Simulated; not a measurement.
# F12Ni2Sn2, PBE +U: a self-consistent calculation at fixed positions

Program: an electronic-structure code (development build), plane waves with its own PAW datasets. The cell is a known structure type with other elements put in, at an estimated volume. It was generated, and needn't be a real material.

## Input

Lengths are in Å, energies in eV and positions fractional. Keys for the starting density, mixing and convergence are left out.

```yaml
crystal:
  lattice:
    - [2.56739113, 4.41899079, 0.0]
    - [7.42210754, -4.41899079, 0.0]
    - [0.06604303, -2.63534476, 4.71915509]
  symmetry: { detect: false, time_reversal: true }
  atoms:
    - { symbol: F, position: [0.05225, 0.19855, 0.7367] }
    - { symbol: F, position: [0.55225, 0.69855, 0.7367] }
    - { symbol: F, position: [0.44775, 0.30145, 0.2633] }
    - { symbol: F, position: [0.94775, 0.80145, 0.2633] }
    - { symbol: F, position: [0.00785, 0.56795, 0.7232] }
    - { symbol: F, position: [0.50785, 0.06795, 0.7232] }
    - { symbol: F, position: [0.49215, 0.93205, 0.2768] }
    - { symbol: F, position: [0.99215, 0.43205, 0.2768] }
    - { symbol: F, position: [0.49435, 0.37005, 0.7376] }
    - { symbol: F, position: [0.99435, 0.87005, 0.7376] }
    - { symbol: F, position: [0.00565, 0.12995, 0.2624] }
    - { symbol: F, position: [0.50565, 0.62995, 0.2624] }
    - { symbol: Ni, position: [0.0, 0.0, 0.0], spin: 2.0 }
    - { symbol: Ni, position: [0.5, 0.5, 0.0], spin: 2.0 }
    - { symbol: Sn, position: [0.25, 0.25, 0.5] }
    - { symbol: Sn, position: [0.75, 0.75, 0.5] }
kpoints:
  mp_grid: { grid: [4, 2, 4], shift: [0.5, 0.0, 0.5] }
magnetization:
  spin_polarized: true
scf:
  occupations: { method: methfessel_paxton, width: 0.1531 }
  lower_state_search: standard
hamiltonian:
  pseudopotentials: { kind: paw }
  xc: pbe
  hubbard:
    projectors: all-electron-ortho-atomic
    sites:
      - { species: Ni, l: d, u_eff: 5.28 }
      - { species: F, l: p, u_eff: 0.0 }
    v: [{ species: [Ni, F], l: [d, p], v: 1.17, r_cut: 2.42 }]
basis:
  ecutwfc: 420
```

## Result

- Free energy: -33426.4600 eV per cell, -2089.1538 eV per atom (its zero depends on the PAW datasets)
- Energy extrapolated to zero smearing: -33426.4600 eV per cell
- Valence electrons: 148
- k-points at the start of the run: 16
- Spin: collinear
- Total spin moment of the cell: about 0.0 μB

Electrons near each atom are the smooth valence density's integral over a sphere (radii in Å: F 0.96, Ni 1.38, Sn 1.40). The spheres may overlap, only waves up to 11 Å⁻¹ are summed, and the values aren't ionic charges. The spin moments are the program's own, from other spheres that don't overlap.

| Atom | Electrons | Spin moment, μB |
|---|---|---|
| F 1 | 6.78 | 0.03 |
| F 2 | 6.78 | -0.03 |
| F 3 | 6.78 | -0.03 |
| F 4 | 6.78 | 0.03 |
| F 5 | 6.79 | -0.02 |
| F 6 | 6.79 | 0.02 |
| F 7 | 6.79 | 0.02 |
| F 8 | 6.79 | -0.02 |
| F 9 | 6.79 | -0.03 |
| F 10 | 6.79 | 0.03 |
| F 11 | 6.79 | 0.03 |
| F 12 | 6.79 | -0.03 |
| Ni 13 | 17.12 | 1.74 |
| Ni 14 | 17.12 | -1.74 |
| Sn 15 | 13.78 | 0.00 |
| Sn 16 | 13.78 | 0.00 |

Long-wave Fourier components of the smooth valence density, as the integral over the cell of the density times exp(-iG·r), in electrons:

| h k l | d, Å | Re | Im |
|---|---|---|---|
| 0 0 1 | 4.719 | 1.50 | 0.00 |
| 1 1 0 | 4.240 | 4.23 | 0.00 |
| 0 2 0 | 4.145 | 5.15 | 0.00 |
| 1 -1 -1 | 4.134 | 4.62 | 0.00 |
| 1 -1 0 | 3.858 | 57.5 | 0.00 |
| 0 2 1 | 3.666 | 54.5 | 0.00 |
| 1 1 -1 | 3.635 | 54.2 | 0.00 |
| 1 1 1 | 2.824 | 39.0 | 0.00 |
| 0 2 -1 | 2.754 | 32.4 | 0.00 |
| 1 -1 -2 | 2.676 | 33.2 | 0.00 |
| 2 0 -1 | 2.549 | 20.1 | 0.00 |
| 1 -3 -1 | 2.518 | 5.60 | 0.00 |
| 1 3 0 | 2.496 | 6.32 | 0.00 |
| 1 -1 1 | 2.457 | 17.0 | 0.00 |

This state isn't known to be the ground state.
